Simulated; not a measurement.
# LuAs5, a composed functional: a self-consistent calculation at fixed positions

Program: an electronic-structure code (development build), plane waves with its own PAW datasets. The cell is a known structure type with other elements put in, at an estimated volume. It was generated, and needn't be a real material.

## Input

Lengths are in Å, energies in eV and positions fractional. Keys for the starting density, mixing and convergence are left out.

```yaml
crystal:
  lattice:
    - [0.0, 0.0, 5.361029]
    - [3.908634, -3.908634, 2.680514]
    - [3.908634, 3.908634, -2.680514]
  atoms:
    - { symbol: Lu, position: [0.0, 0.0, 0.0] }
    - { symbol: As, position: [0.113, 0.172, 0.398] }
    - { symbol: As, position: [0.285, 0.602, 0.172] }
    - { symbol: As, position: [0.887, 0.828, 0.602] }
    - { symbol: As, position: [0.715, 0.398, 0.828] }
    - { symbol: As, position: [0.5, 0.0, 0.0] }
kpoints:
  mp_grid: { grid: [4, 3, 3], shift: [0.0, 0.5, 0.5] }
magnetization:
  spin_polarized: false
scf:
  occupations: { method: fermi_dirac, width: 0.0139 }
  lower_state_search: "off"
hamiltonian:
  pseudopotentials: { kind: paw }
  xc: { exchange: slater, correlation: lyp }
basis:
  ecutwfc: 420
```

## Result

- Free energy: -38076.0955 eV per cell, -6346.0159 eV per atom (its zero depends on the PAW datasets)
- Energy extrapolated to zero smearing: -38076.0933 eV per cell
- Valence electrons: 100
- k-points at the start of the run: 19
- Spin: not polarised

Electrons near each atom are the smooth valence density's integral over a sphere (radii in Å: Lu 1.40, As 1.40). The spheres may overlap, only waves up to 11 Å⁻¹ are summed, and the values aren't ionic charges.

| Atom | Electrons |
|---|---|
| Lu 1 | 23.82 |
| As 2 | 13.72 |
| As 3 | 13.72 |
| As 4 | 13.72 |
| As 5 | 13.72 |
| As 6 | 13.72 |

Long-wave Fourier components of the smooth valence density, as its integral over the cell times exp(-iG·r), in electrons:

| h k l | d, Å | Re | Im |
|---|---|---|---|
| 0 0 1 | 5.528 | 26.4 | 0.00 |
| 0 1 0 | 5.528 | 26.4 | 0.00 |
| 1 0 0 | 4.421 | 21.6 | 0.00 |
| 1 0 -1 | 4.421 | 21.6 | 0.00 |
| 1 1 0 | 4.421 | 21.7 | 0.00 |
| 1 1 -1 | 4.421 | 21.7 | 0.00 |
| 0 1 1 | 3.909 | 13.9 | 0.00 |
| 0 1 -1 | 3.909 | 13.9 | 0.00 |
| 1 0 1 | 2.928 | -31.2 | 0.00 |
| 1 0 -2 | 2.928 | 17.5 | 0.00 |
| 1 1 1 | 2.928 | 17.5 | 0.00 |
| 1 1 -2 | 2.928 | -31.2 | 0.00 |
| 1 -1 0 | 2.928 | 17.5 | 0.00 |
| 1 -1 -1 | 2.928 | -31.2 | 0.00 |

This state isn't known to be the ground state.
